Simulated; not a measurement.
# Sb4Nb2, a composed functional: a self-consistent calculation at fixed positions

Program: an electronic-structure code (development build), plane waves with its own PAW datasets. The cell is strained, with displaced atoms. It was generated, and needn't be a real material.

## Input

Lengths are in Å, energies in eV and positions fractional. Keys for the starting density, mixing and convergence are left out.

```yaml
crystal:
  lattice:
    - [-0.025767, 3.62812, -0.008298]
    - [5.157531, -1.850326, 0.069533]
    - [-1.059356, 1.837243, -7.260798]
  atoms:
    - { symbol: Sb, position: [0.327017, 0.618289, 0.864541], spin: 0.0 }
    - { symbol: Sb, position: [0.58941, 0.359209, 0.115717], spin: 0.0 }
    - { symbol: Sb, position: [0.859088, 0.239447, 0.55012], spin: 0.0 }
    - { symbol: Sb, position: [0.189772, 0.749493, 0.476877], spin: 0.0 }
    - { symbol: Nb, position: [0.184155, 0.09927, 0.787683], spin: 1.0 }
    - { symbol: Nb, position: [0.747843, 0.869644, 0.196544], spin: 1.0 }
kpoints:
  mp_grid: { grid: [3, 2, 2], shift: [0, 0, 0] }
magnetization:
  spin_polarized: true
scf:
  occupations: { method: fermi_dirac }
hamiltonian:
  pseudopotentials: { kind: paw }
  xc:
    exchange: pbe
    correlation: pbe
    exx: [{ coeff: 0.33, omega: 0.869 }, { coeff: 0.035 }]
basis:
  ecutwfc: 420
```

## Result

The hybrid ran on the mesh above. Its free energy and density were then corrected to a 5×4×3 mesh, by adding the change that a PBE run showed between the two meshes.

- Free energy: -35067.9098 eV per cell, -5844.6516 eV per atom (its zero depends on the PAW datasets)
- Valence electrons: 86
- k-points at the start of the run: 8
- Spin: collinear, with every site's spin moment under 0.01 μB

Electrons near each atom are the smooth valence density's integral over a sphere (radii in Å: Sb 1.40, Nb 1.40). The spheres may overlap, only waves up to 11 Å⁻¹ are summed, and the values aren't ionic charges.

| Atom | Electrons |
|---|---|
| Sb 1 | 13.19 |
| Sb 2 | 13.19 |
| Sb 3 | 13.35 |
| Sb 4 | 13.35 |
| Nb 5 | 11.46 |
| Nb 6 | 11.30 |

Long-wave Fourier components of the smooth valence density, as its integral over the cell times exp(-iG·r), in electrons:

| h k l | d, Å | Re | Im |
|---|---|---|---|
| 0 0 1 | 7.243 | -0.73 | 3.72 |
| 0 1 0 | 5.082 | -0.68 | 0.29 |
| 0 1 -1 | 4.502 | -13.3 | -1.12 |
| 0 1 1 | 3.886 | -2.50 | -0.81 |
| 0 0 2 | 3.621 | 4.21 | -4.46 |
| 1 -1 1 | 3.382 | 11.1 | -5.30 |
| 1 0 0 | 3.348 | -0.14 | -4.33 |
| 1 -1 0 | 3.297 | -5.33 | 4.11 |
| 1 0 1 | 3.277 | 2.29 | 7.23 |
| 0 1 -2 | 3.193 | 8.05 | 1.10 |
| 1 -1 2 | 2.875 | -28.9 | -3.15 |
| 1 0 -1 | 2.846 | -32.8 | -4.89 |
| 0 1 2 | 2.754 | -21.7 | -2.05 |
| 1 -1 -1 | 2.725 | 21.7 | -0.52 |

This state isn't known to be the ground state.
